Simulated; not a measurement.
# La2As4Ge2Li, r2SCAN: a self-consistent calculation at fixed positions

Program: an electronic-structure code (development build), plane waves with its own PAW datasets. The cell is a known structure type with other elements put in, then strained and with its atoms displaced. It was generated, and needn't be a real material.

## Input

Lengths are in Å, energies in eV and positions fractional. Keys for the starting density, mixing and convergence are left out.

```yaml
crystal:
  lattice:
    - [4.24564, -0.014344, 0.015511]
    - [2.159261, -10.8157, 0.006649]
    - [-0.01635, -0.000459, -4.467093]
  atoms:
    - { symbol: La, position: [0.151856, 0.668122, 0.976543] }
    - { symbol: La, position: [0.828427, 0.323501, 0.011809] }
    - { symbol: As, position: [0.068829, 0.902536, 0.485543] }
    - { symbol: As, position: [0.934241, 0.108429, 0.476418] }
    - { symbol: As, position: [0.415042, 0.127534, 0.005253] }
    - { symbol: As, position: [0.530802, 0.895593, 0.002695] }
    - { symbol: Ge, position: [0.320762, 0.417566, 0.547445] }
    - { symbol: Ge, position: [0.698038, 0.571651, 0.5522] }
    - { symbol: Li, position: [0.003438, 0.003701, 0.007415] }
kpoints:
  mp_grid: { grid: [4, 2, 4], shift: [0.5, 0.0, 0.5] }
magnetization:
  spin_polarized: false
scf:
  occupations: { method: fermi_dirac, width: 0.0561 }
  lower_state_search: "off"
hamiltonian:
  pseudopotentials: { kind: paw }
  xc: r2scan
basis:
  ecutwfc: 500
```

## Result

- Free energy: -40802.6579 eV per cell, -4533.6287 eV per atom (its zero depends on the PAW datasets)
- Energy extrapolated to zero smearing: -40802.6346 eV per cell
- Valence electrons: 113
- k-points at the start of the run: 16
- Spin: not polarised

Electrons near each atom are the smooth valence density's integral over a sphere (radii in Å: La 1.40, As 1.40, Ge 1.40, Li 1.40). The spheres may overlap, only waves up to 11 Å⁻¹ are summed, and the values aren't ionic charges.

| Atom | Electrons |
|---|---|
| La 1 | 8.14 |
| La 2 | 8.21 |
| As 3 | 14.15 |
| As 4 | 14.17 |
| As 5 | 14.06 |
| As 6 | 14.03 |
| Ge 7 | 12.92 |
| Ge 8 | 12.93 |
| Li 9 | 3.59 |

Long-wave Fourier components of the smooth valence density, as its integral over the cell times exp(-iG·r), in electrons:

| h k l | d, Å | Re | Im |
|---|---|---|---|
| 0 1 0 | 10.808 | 14.1 | -3.50 |
| 0 2 0 | 5.404 | 17.8 | -0.53 |
| 0 0 1 | 4.467 | -6.53 | 4.04 |
| 1 1 0 | 4.171 | 7.13 | -2.72 |
| 1 0 0 | 4.161 | -0.18 | -3.08 |
| 0 1 1 | 4.129 | 12.6 | -9.50 |
| 0 1 -1 | 4.128 | 16.1 | 8.92 |
| 1 2 0 | 3.669 | 7.67 | -2.69 |
| 1 -1 0 | 3.647 | 8.86 | -4.11 |
| 0 3 0 | 3.603 | -11.0 | 4.15 |
| 0 2 1 | 3.443 | -18.0 | 1.54 |
| 0 2 -1 | 3.443 | -18.2 | -3.90 |
| 1 1 -1 | 3.060 | -29.9 | 1.58 |
| 1 0 -1 | 3.056 | -24.3 | 0.83 |

This state isn't known to be the ground state.
